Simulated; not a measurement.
# Au2Pb4, BLYP: a self-consistent calculation at fixed positions

Program: an electronic-structure code (development build), plane waves with its own PAW datasets. The cell matches entry 9009123 of the Crystallography Open Database, at 0.985 times its volume per atom.

## Input

Lengths are in Å, energies in eV and positions fractional. Keys for the starting density, mixing and convergence are left out.

```yaml
crystal:
  lattice:
    - [0.0, 0.0, 5.615167]
    - [3.636328, -3.636328, 2.807583]
    - [3.636328, 3.636328, -2.807583]
  atoms:
    - { symbol: Au, position: [0.25, 0.0, 0.0] }
    - { symbol: Au, position: [0.75, 0.0, 0.0] }
    - { symbol: Pb, position: [0.667, 0.5, 0.834] }
    - { symbol: Pb, position: [0.167, 0.166, 0.5] }
    - { symbol: Pb, position: [0.333, 0.5, 0.166] }
    - { symbol: Pb, position: [0.833, 0.834, 0.5] }
kpoints:
  mp_grid: { grid: [4, 4, 4], shift: [0.0, 0.5, 0.5] }
magnetization:
  spin_polarized: false
scf:
  occupations: { method: fermi_dirac }
  lower_state_search: "off"
hamiltonian:
  pseudopotentials: { kind: paw }
  xc: blyp
basis:
  ecutwfc: 420
```

## Result

- Free energy: -74090.2347 eV per cell, -12348.3725 eV per atom (its zero depends on the PAW datasets)
- Energy extrapolated to zero smearing: -74090.1737 eV per cell
- Valence electrons: 94
- k-points at the start of the run: 11
- Spin: not polarised

Electrons near each atom are the smooth valence density's integral over a sphere (radii in Å: Au 1.40, Pb 1.40). The spheres may overlap, only waves up to 11 Å⁻¹ are summed, and the values aren't ionic charges.

| Atom | Electrons |
|---|---|
| Au 1 | 17.93 |
| Au 2 | 17.93 |
| Pb 3 | 12.05 |
| Pb 4 | 12.05 |
| Pb 5 | 12.05 |
| Pb 6 | 12.05 |

Long-wave Fourier components of the smooth valence density, as its integral over the cell times exp(-iG·r), in electrons:

| h k l | d, Å | Re | Im |
|---|---|---|---|
| 0 0 1 | 5.143 | 21.0 | 0.00 |
| 0 1 0 | 5.143 | 21.0 | 0.00 |
| 0 1 1 | 3.636 | 9.23 | 0.00 |
| 0 1 -1 | 3.636 | 9.23 | 0.00 |
| 1 0 1 | 2.814 | -20.9 | 0.00 |
| 1 0 -2 | 2.814 | 20.9 | 0.00 |
| 1 1 1 | 2.814 | 20.9 | 0.00 |
| 1 2 0 | 2.814 | -20.9 | 0.00 |
| 1 -1 0 | 2.814 | 20.9 | 0.00 |
| 1 -1 -1 | 2.814 | -20.9 | 0.00 |
| 1 1 -2 | 2.814 | -20.9 | 0.00 |
| 1 2 -1 | 2.814 | 20.9 | 0.00 |
| 2 1 -1 | 2.808 | 5.70 | 0.00 |
| 0 0 2 | 2.571 | 26.4 | 0.00 |

This state isn't known to be the ground state.
